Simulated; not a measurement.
# Cu2Se2, PBEsol +U: a self-consistent calculation at fixed positions

Program: an electronic-structure code (development build), plane waves with its own PAW datasets. The cell is a known structure type with other elements put in, at an estimated volume. It was generated, and needn't be a real material.

## Input

Lengths are in Å, energies in eV and positions fractional. Keys for the starting density, mixing and convergence are left out.

```yaml
crystal:
  lattice:
    - [2.63140912, 2.63140912, 0.0]
    - [-2.63140912, 2.63140912, 0.0]
    - [0.0, 0.0, 5.26281824]
  atoms:
    - { symbol: Cu, position: [0.0, 0.0, 0.0], spin: 1.0 }
    - { symbol: Cu, position: [0.5, 0.5, 0.5], spin: 1.0 }
    - { symbol: Se, position: [0.0, 0.0, 0.5] }
    - { symbol: Se, position: [0.5, 0.5, 0.0] }
kpoints:
  mp_grid: { grid: [5, 5, 4], shift: [0.5, 0.5, 0.5] }
magnetization:
  spin_polarized: true
scf:
  occupations: { method: gaussian, width: 0.0198 }
hamiltonian:
  pseudopotentials: { kind: paw }
  xc: pbesol
  hubbard:
    projectors: all-electron-ortho-atomic
    sites: [{ species: Cu, l: d, u_eff: 3.07 }]
basis:
  ecutwfc: 420
```

## Result

- Free energy: -24025.0540 eV per cell, -6006.2635 eV per atom (its zero depends on the PAW datasets)
- Energy extrapolated to zero smearing: -24025.0539 eV per cell
- Valence electrons: 70
- k-points at the start of the run: 12
- Spin: collinear
- Total spin moment of the cell: about 0.2 μB

Electrons near each atom are the smooth valence density's integral over a sphere (radii in Å: Cu 1.40, Se 1.40). The spheres may overlap, only waves up to 11 Å⁻¹ are summed, and the values aren't ionic charges. The spin moments are the program's own, from other spheres that don't overlap.

| Atom | Electrons | Spin moment, μB |
|---|---|---|
| Cu 1 | 18.49 | 0.04 |
| Cu 2 | 18.49 | 0.04 |
| Se 3 | 15.00 | 0.05 |
| Se 4 | 15.00 | 0.05 |

Long-wave Fourier components of the smooth valence density, as the integral over the cell of the density times exp(-iG·r), in electrons:

| h k l | d, Å | Re | Im |
|---|---|---|---|
| 0 1 1 | 3.038 | 7.41 | 0.00 |
| 0 1 -1 | 3.038 | 7.41 | 0.00 |
| 1 0 1 | 3.038 | 7.41 | 0.00 |
| 1 0 -1 | 3.038 | 7.41 | 0.00 |
| 0 0 2 | 2.631 | 46.9 | 0.00 |
| 1 1 0 | 2.631 | 47.0 | 0.00 |
| 1 -1 0 | 2.631 | 47.0 | 0.00 |
| 0 2 0 | 1.861 | 36.0 | 0.00 |
| 1 1 2 | 1.861 | 35.9 | 0.00 |
| 1 1 -2 | 1.861 | 35.9 | 0.00 |
| 1 -1 2 | 1.861 | 35.9 | 0.00 |
| 1 -1 -2 | 1.861 | 35.9 | 0.00 |
| 2 0 0 | 1.861 | 36.0 | 0.00 |
| 0 1 3 | 1.587 | 6.38 | 0.00 |

This state isn't known to be the ground state.
